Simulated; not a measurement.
# SbLuPd2, PBE with spin-orbit coupling: a self-consistent calculation at fixed positions

Program: an electronic-structure code (development build), plane waves with its own PAW datasets. The cell is a known structure type with other elements put in, then strained and with its atoms displaced. It was generated, and needn't be a real material.

## Input

Lengths are in Å, energies in eV and positions fractional. Keys for the starting density, mixing and convergence are left out.

```yaml
crystal:
  lattice:
    - [-0.090442, 3.351888, 3.327314]
    - [3.448945, -0.129139, 3.366011]
    - [3.384494, 3.326134, -0.064689]
  atoms:
    - { symbol: Sb, position: [0.488174, 0.512411, 0.484459] }
    - { symbol: Lu, position: [0.994081, 0.991893, 0.011679] }
    - { symbol: Pd, position: [0.254456, 0.233741, 0.241999] }
    - { symbol: Pd, position: [0.749935, 0.76309, 0.765501] }
kpoints:
  mp_grid: { grid: [5, 5, 5], shift: [0.5, 0.5, 0.5] }
magnetization:
  noncollinear: true
  spin_orbit: true
scf:
  occupations: { method: fermi_dirac }
hamiltonian:
  pseudopotentials: { kind: paw_fr }
  xc: pbe
basis:
  ecutwfc: 420
```

## Result

- Free energy: -35189.4539 eV per cell, -8797.3635 eV per atom (its zero depends on the PAW datasets)
- Energy extrapolated to zero smearing: -35189.4346 eV per cell
- Valence electrons: 76
- k-points at the start of the run: 63
- Spin: spinor wavefunctions, with every site's spin moment under 0.01 μB

Electrons near each atom are the smooth valence density's integral over a sphere (radii in Å: Sb 1.40, Lu 1.40, Pd 1.40). The spheres may overlap, only waves up to 11 Å⁻¹ are summed, and the values aren't ionic charges.

| Atom | Electrons |
|---|---|
| Sb 1 | 13.10 |
| Lu 2 | 22.89 |
| Pd 3 | 17.29 |
| Pd 4 | 17.30 |

Long-wave Fourier components of the smooth valence density, as its integral over the cell times exp(-iG·r), in electrons:

| h k l | d, Å | Re | Im |
|---|---|---|---|
| 0 1 0 | 4.031 | 11.5 | 1.88 |
| 1 0 0 | 3.969 | 8.51 | -0.06 |
| 0 0 1 | 3.933 | 10.9 | -2.53 |
| 1 1 1 | 3.833 | 4.70 | -0.58 |
| 0 1 1 | 3.459 | 2.90 | 0.13 |
| 1 0 1 | 3.400 | 2.45 | 1.97 |
| 1 1 0 | 3.378 | 2.55 | 1.68 |
| 1 -1 0 | 2.482 | 41.9 | 0.44 |
| 0 1 -1 | 2.434 | 41.1 | 1.24 |
| 1 0 -1 | 2.427 | 41.1 | 1.66 |
| 1 2 1 | 2.406 | 40.2 | 0.76 |
| 1 1 2 | 2.372 | 39.6 | -0.45 |
| 2 1 1 | 2.360 | 39.7 | 1.16 |
| 0 2 1 | 2.106 | 2.90 | 0.75 |

This state isn't known to be the ground state.
